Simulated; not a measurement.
# PrB2V3, PBE +U: a self-consistent calculation at fixed positions

Program: an electronic-structure code (development build), plane waves with its own PAW datasets. The cell is a known structure type with other elements put in, at an estimated volume. It was generated, and needn't be a real material.

## Input

Lengths are in Å, energies in eV and positions fractional. Keys for the starting density, mixing and convergence are left out.

```yaml
crystal:
  lattice:
    - [2.76248676, 4.78476263, 0.0]
    - [-2.76248676, 4.78476263, 0.0]
    - [0.0, 0.0, 3.0495509]
  atoms:
    - { symbol: Pr, position: [0.0, 0.0, 0.0], spin: 2.0 }
    - { symbol: B, position: [0.3333, 0.3334, 0.0] }
    - { symbol: B, position: [0.6666, 0.6667, 0.0] }
    - { symbol: V, position: [0.5, 0.5, 0.5], spin: -2.0 }
    - { symbol: V, position: [0.5, 0.0, 0.5], spin: 2.0 }
    - { symbol: V, position: [0.0, 0.5, 0.5], spin: -2.0 }
kpoints:
  mp_grid: { grid: [4, 4, 6], shift: [0.0, 0.0, 0.5] }
magnetization:
  spin_polarized: true
scf:
  occupations: { method: fermi_dirac }
hamiltonian:
  pseudopotentials: { kind: paw }
  xc: pbe
  hubbard:
    projectors: all-electron-ortho-atomic
    sites:
      - { species: Pr, l: f, u_eff: 4.09 }
      - { species: V, l: d, u_eff: 2.67 }
basis:
  ecutwfc: 420
```

## Result

- Free energy: -15975.1642 eV per cell, -2662.5274 eV per atom (its zero depends on the PAW datasets)
- Energy extrapolated to zero smearing: -15975.0986 eV per cell
- Valence electrons: 58
- k-points at the start of the run: 30
- Spin: collinear
- Total spin moment of the cell: about 0.7 μB

Electrons near each atom are the smooth valence density's integral over a sphere (radii in Å: Pr 1.40, B 1.15, V 1.40). The spheres may overlap, only waves up to 11 Å⁻¹ are summed, and the values aren't ionic charges. The spin moments are the program's own, from other spheres that don't overlap.

| Atom | Electrons | Spin moment, μB |
|---|---|---|
| Pr 1 | 10.66 | 2.06 |
| B 2 | 3.07 | 0.04 |
| B 3 | 3.07 | 0.04 |
| V 4 | 12.52 | -1.17 |
| V 5 | 12.52 | 1.09 |
| V 6 | 12.52 | -1.17 |

Long-wave Fourier components of the smooth valence density, as its integral over the cell times exp(-iG·r), in electrons:

| h k l | d, Å | Re | Im |
|---|---|---|---|
| 0 1 0 | 4.785 | -3.97 | 0.00 |
| 1 0 0 | 4.785 | -3.96 | 0.00 |
| 1 1 0 | 4.785 | -3.96 | 0.00 |
| 0 0 1 | 3.050 | -16.7 | 0.00 |
| 1 -1 0 | 2.763 | -0.24 | 0.00 |
| 1 2 0 | 2.763 | -0.24 | 0.00 |
| 2 1 0 | 2.763 | -0.22 | 0.00 |
| 0 1 1 | 2.572 | 10.6 | 0.00 |
| 0 1 -1 | 2.572 | 10.6 | 0.00 |
| 1 0 1 | 2.572 | 10.6 | 0.00 |
| 1 0 -1 | 2.572 | 10.6 | 0.00 |
| 1 1 1 | 2.572 | 10.6 | 0.00 |
| 1 1 -1 | 2.572 | 10.6 | 0.00 |
| 0 2 0 | 2.392 | 23.3 | 0.00 |

This state isn't known to be the ground state. An open f shell has many self-consistent states, and a run often ends in a higher one.
